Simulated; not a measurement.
# Rb2Fe4S6, PBEsol +U: a self-consistent calculation at fixed positions

Program: an electronic-structure code (development build), plane waves with its own PAW datasets. The cell matches entry 9013452 of the Crystallography Open Database, at 0.975 times its volume per atom.

## Input

Lengths are in Å, energies in eV and positions fractional. Keys for the starting density, mixing and convergence are left out.

```yaml
crystal:
  lattice:
    - [4.5712466, 5.57407306, 0.0]
    - [4.5712466, -5.57407306, 0.0]
    - [0.0, 0.0, -5.39911016]
  atoms:
    - { symbol: Rb, position: [0.6687, 0.3313, 0.75] }
    - { symbol: Rb, position: [0.3313, 0.6687, 0.25] }
    - { symbol: Fe, position: [0.8523, 0.8523, 0.0], spin: 4.0 }
    - { symbol: Fe, position: [0.1477, 0.1477, 0.5], spin: 4.0 }
    - { symbol: Fe, position: [0.1477, 0.1477, 0.0], spin: 4.0 }
    - { symbol: Fe, position: [0.8523, 0.8523, 0.5], spin: 4.0 }
    - { symbol: S, position: [0.1151, 0.8849, 0.75] }
    - { symbol: S, position: [0.8849, 0.1151, 0.25] }
    - { symbol: S, position: [0.6158, 0.8354, 0.75] }
    - { symbol: S, position: [0.3842, 0.1646, 0.25] }
    - { symbol: S, position: [0.8354, 0.6158, 0.25] }
    - { symbol: S, position: [0.1646, 0.3842, 0.75] }
kpoints:
  mp_grid: { grid: [3, 3, 4], shift: [0.0, 0.0, 0.5] }
magnetization:
  spin_polarized: true
scf:
  occupations: { method: cold, width: 0.0497 }
hamiltonian:
  pseudopotentials: { kind: paw }
  xc: pbesol
  hubbard: { projectors: atomic, sites: [{ species: Fe, l: d, u_eff: 4.97 }] }
basis:
  ecutwfc: 420
```

## Result

- Free energy: -29535.4162 eV per cell, -2461.2847 eV per atom (its zero depends on the PAW datasets)
- Energy extrapolated to zero smearing: -29535.4162 eV per cell
- Valence electrons: 118
- k-points at the start of the run: 18 (the crystal's symmetry wasn't imposed)
- Spin: collinear
- Total spin moment of the cell: about 0.0 μB

Electrons near each atom are the smooth valence density's integral over a sphere (radii in Å: Rb 1.40, Fe 1.40, S 1.32). The spheres may overlap, only waves up to 11 Å⁻¹ are summed, and the values aren't ionic charges. The spin moments are the program's own, from other spheres that don't overlap.

| Atom | Electrons | Spin moment, μB |
|---|---|---|
| Rb 1 | 7.44 | 0.00 |
| Rb 2 | 7.44 | 0.00 |
| Fe 3 | 16.02 | -3.04 |
| Fe 4 | 16.02 | 3.04 |
| Fe 5 | 16.02 | -3.04 |
| Fe 6 | 16.02 | 3.04 |
| S 7 | 5.50 | 0.00 |
| S 8 | 5.50 | 0.00 |
| S 9 | 5.47 | 0.00 |
| S 10 | 5.47 | 0.00 |
| S 11 | 5.47 | 0.00 |
| S 12 | 5.47 | 0.00 |

Long-wave Fourier components of the smooth valence density, as its integral over the cell times exp(-iG·r), in electrons:

| h k l | d, Å | Re | Im |
|---|---|---|---|
| 0 1 0 | 7.069 | 33.5 | 0.00 |
| 1 0 0 | 7.069 | 33.5 | 0.00 |
| 1 -1 0 | 5.574 | 54.5 | 0.00 |
| 1 1 0 | 4.571 | -10.8 | 0.00 |
| 0 1 1 | 4.291 | 3.37 | 0.00 |
| 0 1 -1 | 4.291 | -3.37 | 0.00 |
| 1 0 1 | 4.291 | -3.37 | 0.00 |
| 1 0 -1 | 4.291 | 3.37 | 0.00 |
| 1 -1 1 | 3.878 | 1.89 | 0.00 |
| 1 -1 -1 | 3.878 | -1.89 | 0.00 |
| 0 2 0 | 3.535 | -20.6 | 0.00 |
| 2 0 0 | 3.535 | -20.6 | 0.00 |
| 1 -2 0 | 3.442 | 36.2 | 0.00 |
| 2 -1 0 | 3.442 | 36.2 | 0.00 |

This state isn't known to be the ground state.
